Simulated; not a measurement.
# Ta, PBE: a self-consistent calculation at fixed positions

Program: an electronic-structure code (development build), plane waves with its own PAW datasets. The system is an isolated atom, molecule or cluster in a periodic box.

## Input

Lengths are in Å, energies in eV and positions fractional. Keys for the starting density, mixing and convergence are left out.

```yaml
crystal:
  lattice:
    - [11.63335, 0.0, 0.0]
    - [0.0, 10.884183, 0.0]
    - [0.0, 0.0, 10.936997]
  atoms:
    - { symbol: Ta, position: [0.5, 0.5, 0.5], spin: 3.0 }
kpoints:
  mp_grid: { grid: [1, 1, 1], shift: [0.0, 0.0, 0.0] }
magnetization:
  spin_polarized: true
scf:
  occupations: { method: methfessel_paxton, width: 0.0291 }
hamiltonian:
  pseudopotentials: { kind: paw }
  xc: pbe
basis:
  ecutwfc: 420
```

## Result

- Free energy: -9924.1193 eV per cell, -9924.1193 eV per atom (its zero depends on the PAW datasets)
- Energy extrapolated to zero smearing: -9924.1193 eV per cell
- Valence electrons: 13
- k-points at the start of the run: 1 (the crystal's symmetry wasn't imposed)
- Spin: collinear
- Total spin moment of the cell: about 3.0 μB

Electrons near each atom are the smooth valence density's integral over a sphere (radii in Å: Ta 1.40). The spheres may overlap, only waves up to 11 Å⁻¹ are summed, and the values aren't ionic charges. The spin moments are the program's own, from other spheres that don't overlap.

| Atom | Electrons | Spin moment, μB |
|---|---|---|
| Ta 1 | 10.73 | 3.00 |

Long-wave Fourier components of the smooth valence density, as its integral over the cell times exp(-iG·r), in electrons:

| h k l | d, Å | Re | Im |
|---|---|---|---|
| 1 0 0 | 11.633 | -12.3 | 0.00 |
| 0 0 1 | 10.937 | -12.2 | 0.00 |
| 0 1 0 | 10.884 | -12.2 | 0.00 |
| 1 0 1 | 7.968 | 11.5 | 0.00 |
| 1 0 -1 | 7.968 | 11.5 | 0.00 |
| 1 1 0 | 7.948 | 11.5 | 0.00 |
| 1 -1 0 | 7.948 | 11.5 | 0.00 |
| 0 1 1 | 7.715 | 11.4 | 0.00 |
| 0 1 -1 | 7.715 | 11.4 | 0.00 |
| 1 1 1 | 6.429 | -10.8 | 0.00 |
| 1 1 -1 | 6.429 | -10.8 | 0.00 |
| 1 -1 1 | 6.429 | -10.8 | 0.00 |
| 1 -1 -1 | 6.429 | -10.8 | 0.00 |
| 2 0 0 | 5.817 | 10.4 | 0.00 |

This state isn't known to be the ground state.
